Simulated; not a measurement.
# Fe, PBE: a self-consistent calculation at fixed positions

Program: an electronic-structure code (development build), plane waves with its own PAW datasets. The system is an isolated atom, molecule or cluster in a periodic box.

## Input

Lengths are in Å, energies in eV and positions fractional. Keys for the starting density, mixing and convergence are left out.

```yaml
crystal:
  lattice:
    - [5.25585, 0.0, 0.0]
    - [0.0, 8.947867, 0.0]
    - [0.0, 0.0, 6.857332]
  atoms:
    - { symbol: Fe, position: [0.510034, 0.824011, 0.533599] }
kpoints:
  mp_grid: { grid: [1, 1, 1], shift: [0.0, 0.0, 0.0] }
magnetization:
  spin_polarized: false
scf:
  occupations: { method: fermi_dirac }
  lower_state_search: "off"
hamiltonian:
  pseudopotentials: { kind: paw }
  xc: pbe
basis:
  ecutwfc: 420
```

## Result

- Free energy: -4473.3681 eV per cell, -4473.3681 eV per atom (its zero depends on the PAW datasets)
- Energy extrapolated to zero smearing: -4472.9902 eV per cell
- Valence electrons: 16
- k-points at the start of the run: 1
- Spin: not polarised

Electrons near each atom are the smooth valence density's integral over a sphere (radii in Å: Fe 1.40). The spheres may overlap, only waves up to 11 Å⁻¹ are summed, and the values aren't ionic charges.

| Atom | Electrons |
|---|---|
| Fe 1 | 14.74 |

Long-wave Fourier components of the smooth valence density, as its integral over the cell times exp(-iG·r), in electrons:

| h k l | d, Å | Re | Im |
|---|---|---|---|
| 0 1 0 | 8.948 | 6.83 | 13.6 |
| 0 0 1 | 6.857 | -14.4 | 3.08 |
| 0 1 1 | 5.443 | -8.84 | -11.0 |
| 0 1 -1 | 5.443 | -3.55 | -13.7 |
| 1 0 0 | 5.256 | -13.8 | 0.87 |
| 1 1 0 | 4.532 | -6.74 | -11.6 |
| 1 -1 0 | 4.532 | -5.23 | 12.3 |
| 0 2 0 | 4.474 | -8.05 | 10.8 |
| 1 0 1 | 4.171 | 12.6 | -3.53 |
| 1 0 -1 | 4.171 | 12.9 | 1.92 |
| 1 1 1 | 3.781 | 8.50 | 9.32 |
| 1 1 -1 | 3.781 | 3.93 | 12.0 |
| 1 -1 1 | 3.781 | 2.39 | -12.4 |
| 1 -1 -1 | 3.781 | 7.26 | -10.3 |

This state isn't known to be the ground state.
